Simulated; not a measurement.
# Sc4N4Rh2, revPBE: a self-consistent calculation at fixed positions

Program: an electronic-structure code (development build), plane waves with its own PAW datasets. The cell is a known structure type with other elements put in, at an estimated volume. It was generated, and needn't be a real material.

## Input

Lengths are in Å, energies in eV and positions fractional. Keys for the starting density, mixing and convergence are left out.

```yaml
crystal:
  lattice:
    - [6.50503, 0.0, 0.0]
    - [0.0, 6.50503, 0.0]
    - [0.0, 0.0, 3.559467]
  atoms:
    - { symbol: Sc, position: [0.17314, 0.67314, 0.5] }
    - { symbol: Sc, position: [0.32686, 0.17314, 0.5] }
    - { symbol: Sc, position: [0.82686, 0.32686, 0.5] }
    - { symbol: Sc, position: [0.67314, 0.82686, 0.5] }
    - { symbol: "N", position: [0.37478, 0.87478, 0.0] }
    - { symbol: "N", position: [0.12522, 0.37478, 0.0] }
    - { symbol: "N", position: [0.62522, 0.12522, 0.0] }
    - { symbol: "N", position: [0.87478, 0.62522, 0.0] }
    - { symbol: Rh, position: [0.0, 0.0, 0.0] }
    - { symbol: Rh, position: [0.5, 0.5, 0.0] }
kpoints:
  mp_grid: { grid: [3, 3, 5], shift: [0.5, 0.5, 0.5] }
magnetization:
  spin_polarized: false
scf:
  occupations: { method: fermi_dirac, width: 0.1418 }
  lower_state_search: "off"
hamiltonian:
  pseudopotentials: { kind: paw }
  xc: revpbe
basis:
  ecutwfc: 420
```

## Result

- Free energy: -22916.3622 eV per cell, -2291.6362 eV per atom (its zero depends on the PAW datasets)
- Energy extrapolated to zero smearing: -22916.1983 eV per cell
- Valence electrons: 98
- k-points at the start of the run: 9
- Spin: not polarised

Electrons near each atom are the smooth valence density's integral over a sphere (radii in Å: Sc 1.40, N 1.02, Rh 1.40). The spheres may overlap, only waves up to 11 Å⁻¹ are summed, and the values aren't ionic charges.

| Atom | Electrons |
|---|---|
| Sc 1 | 9.36 |
| Sc 2 | 9.36 |
| Sc 3 | 9.36 |
| Sc 4 | 9.36 |
| N 5 | 4.52 |
| N 6 | 4.52 |
| N 7 | 4.52 |
| N 8 | 4.52 |
| Rh 9 | 16.02 |
| Rh 10 | 16.02 |

Long-wave Fourier components of the smooth valence density, as its integral over the cell times exp(-iG·r), in electrons:

| h k l | d, Å | Re | Im |
|---|---|---|---|
| 1 1 0 | 4.600 | 12.1 | 0.00 |
| 1 -1 0 | 4.600 | 12.1 | 0.00 |
| 0 0 1 | 3.559 | 10.8 | 0.00 |
| 0 2 0 | 3.252 | 7.65 | 0.00 |
| 2 0 0 | 3.252 | 7.65 | 0.00 |
| 1 2 0 | 2.909 | -8.44 | 0.00 |
| 1 -2 0 | 2.909 | 8.44 | 0.00 |
| 2 1 0 | 2.909 | 8.44 | 0.00 |
| 2 -1 0 | 2.909 | -8.44 | 0.00 |
| 1 1 1 | 2.815 | 18.8 | 0.00 |
| 1 1 -1 | 2.815 | 18.8 | 0.00 |
| 1 -1 1 | 2.815 | 18.8 | 0.00 |
| 1 -1 -1 | 2.815 | 18.8 | 0.00 |
| 0 2 1 | 2.401 | 28.5 | 0.00 |

This state isn't known to be the ground state.
